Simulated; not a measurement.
# YNi2Te2, PBE: a self-consistent calculation at fixed positions

Program: an electronic-structure code (development build), plane waves with its own PAW datasets. The cell is a known structure type with other elements put in, at an estimated volume. It was generated, and needn't be a real material.

## Input

Lengths are in Å, energies in eV and positions fractional. Keys for the starting density, mixing and convergence are left out.

```yaml
crystal:
  lattice:
    - [0.0, 4.625276, 0.0]
    - [4.625276, 0.0, 0.0]
    - [2.312638, 2.312638, -5.384478]
  atoms:
    - { symbol: "Y", position: [0.0, 0.0, 0.0] }
    - { symbol: Ni, position: [0.75, 0.25, 0.5] }
    - { symbol: Ni, position: [0.25, 0.75, 0.5] }
    - { symbol: Te, position: [0.371, 0.371, 0.258] }
    - { symbol: Te, position: [0.629, 0.629, 0.742] }
kpoints:
  mp_grid: { grid: [4, 4, 4], shift: [0.0, 0.0, 0.0] }
magnetization:
  spin_polarized: false
scf:
  occupations: { method: fermi_dirac }
  lower_state_search: "off"
hamiltonian:
  pseudopotentials: { kind: paw }
  xc: pbe
basis:
  ecutwfc: 420
```

## Result

- Free energy: -29489.0495 eV per cell, -5897.8099 eV per atom (its zero depends on the PAW datasets)
- Energy extrapolated to zero smearing: -29488.9793 eV per cell
- Valence electrons: 79
- k-points at the start of the run: 13
- Spin: not polarised

Electrons near each atom are the smooth valence density's integral over a sphere (radii in Å: Y 1.40, Ni 1.38, Te 1.40). The spheres may overlap, only waves up to 11 Å⁻¹ are summed, and the values aren't ionic charges.

| Atom | Electrons |
|---|---|
| Y 1 | 8.63 |
| Ni 2 | 17.47 |
| Ni 3 | 17.47 |
| Te 4 | 14.22 |
| Te 5 | 14.22 |

Long-wave Fourier components of the smooth valence density, as its integral over the cell times exp(-iG·r), in electrons:

| h k l | d, Å | Re | Im |
|---|---|---|---|
| 0 0 1 | 5.385 | -25.9 | 0.00 |
| 0 1 0 | 4.250 | -9.31 | 0.00 |
| 0 1 1 | 4.250 | -9.31 | 0.00 |
| 1 0 0 | 4.250 | -9.31 | 0.00 |
| 1 0 1 | 4.250 | -9.31 | 0.00 |
| 1 1 1 | 3.271 | -2.65 | 0.00 |
| 1 -1 0 | 3.271 | -2.65 | 0.00 |
| 0 1 2 | 2.836 | 18.3 | 0.00 |
| 0 1 -1 | 2.836 | 18.3 | 0.00 |
| 1 0 2 | 2.836 | 18.3 | 0.00 |
| 1 0 -1 | 2.836 | 18.3 | 0.00 |
| 1 1 0 | 2.795 | 30.2 | 0.00 |
| 1 1 2 | 2.795 | 30.2 | 0.00 |
| 1 -1 1 | 2.795 | 30.2 | 0.00 |

This state isn't known to be the ground state.
